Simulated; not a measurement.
# C2PtRb2, r2SCAN: a self-consistent calculation at fixed positions

Program: an electronic-structure code (development build), plane waves with its own PAW datasets. The cell is disordered. It was generated, and needn't be a real material.

## Input

Lengths are in Å, energies in eV and positions fractional. Keys for the starting density, mixing and convergence are left out.

```yaml
crystal:
  lattice:
    - [5.452633, 0.861134, -0.035798]
    - [0.743607, 5.240877, -0.415331]
    - [-0.014822, -0.039493, 5.078274]
  atoms:
    - { symbol: C, position: [0.542231, 0.520404, 0.465746] }
    - { symbol: C, position: [0.789842, 0.493557, 0.843199] }
    - { symbol: Pt, position: [0.594951, 0.915151, 0.691129] }
    - { symbol: Rb, position: [0.035255, 0.111714, 0.420798] }
    - { symbol: Rb, position: [0.290103, 0.500562, 0.961663] }
kpoints:
  mp_grid: { grid: [4, 4, 4], shift: [0.5, 0.5, 0.5] }
magnetization:
  spin_polarized: false
scf:
  occupations: { method: cold, width: 0.0674 }
  lower_state_search: "off"
hamiltonian:
  pseudopotentials: { kind: paw }
  xc: r2scan
basis:
  ecutwfc: 500
```

## Result

- Free energy: -19586.2949 eV per cell, -3917.2590 eV per atom (its zero depends on the PAW datasets)
- Energy extrapolated to zero smearing: -19586.2949 eV per cell
- Valence electrons: 44
- k-points at the start of the run: 32
- Spin: not polarised

Electrons near each atom are the smooth valence density's integral over a sphere (radii in Å: C 1.06, Pt 1.40, Rb 1.40). The spheres may overlap, only waves up to 11 Å⁻¹ are summed, and the values aren't ionic charges.

| Atom | Electrons |
|---|---|
| C 1 | 3.12 |
| C 2 | 3.14 |
| Pt 3 | 16.75 |
| Rb 4 | 7.49 |
| Rb 5 | 7.53 |

Long-wave Fourier components of the smooth valence density, as the integral over the cell of the density times exp(-iG·r), in electrons:

| h k l | d, Å | Re | Im |
|---|---|---|---|
| 1 0 0 | 5.278 | -10.2 | 4.82 |
| 0 0 1 | 5.059 | -6.21 | 14.5 |
| 0 1 0 | 5.058 | 4.61 | 3.74 |
| 1 1 0 | 4.342 | -6.74 | -2.36 |
| 0 1 -1 | 3.743 | -4.02 | -5.31 |
| 1 0 1 | 3.681 | -6.97 | -17.1 |
| 1 0 -1 | 3.624 | 8.96 | 5.59 |
| 0 1 1 | 3.431 | -17.8 | 5.43 |
| 1 1 -1 | 3.401 | 2.05 | 20.5 |
| 1 -1 0 | 3.212 | 1.78 | 14.3 |
| 1 1 1 | 3.198 | -1.34 | -6.00 |
| 1 -1 1 | 2.794 | -9.85 | -8.52 |
| 2 1 0 | 2.684 | 12.4 | -10.6 |
| 2 0 0 | 2.639 | 3.53 | -8.49 |

This state isn't known to be the ground state.
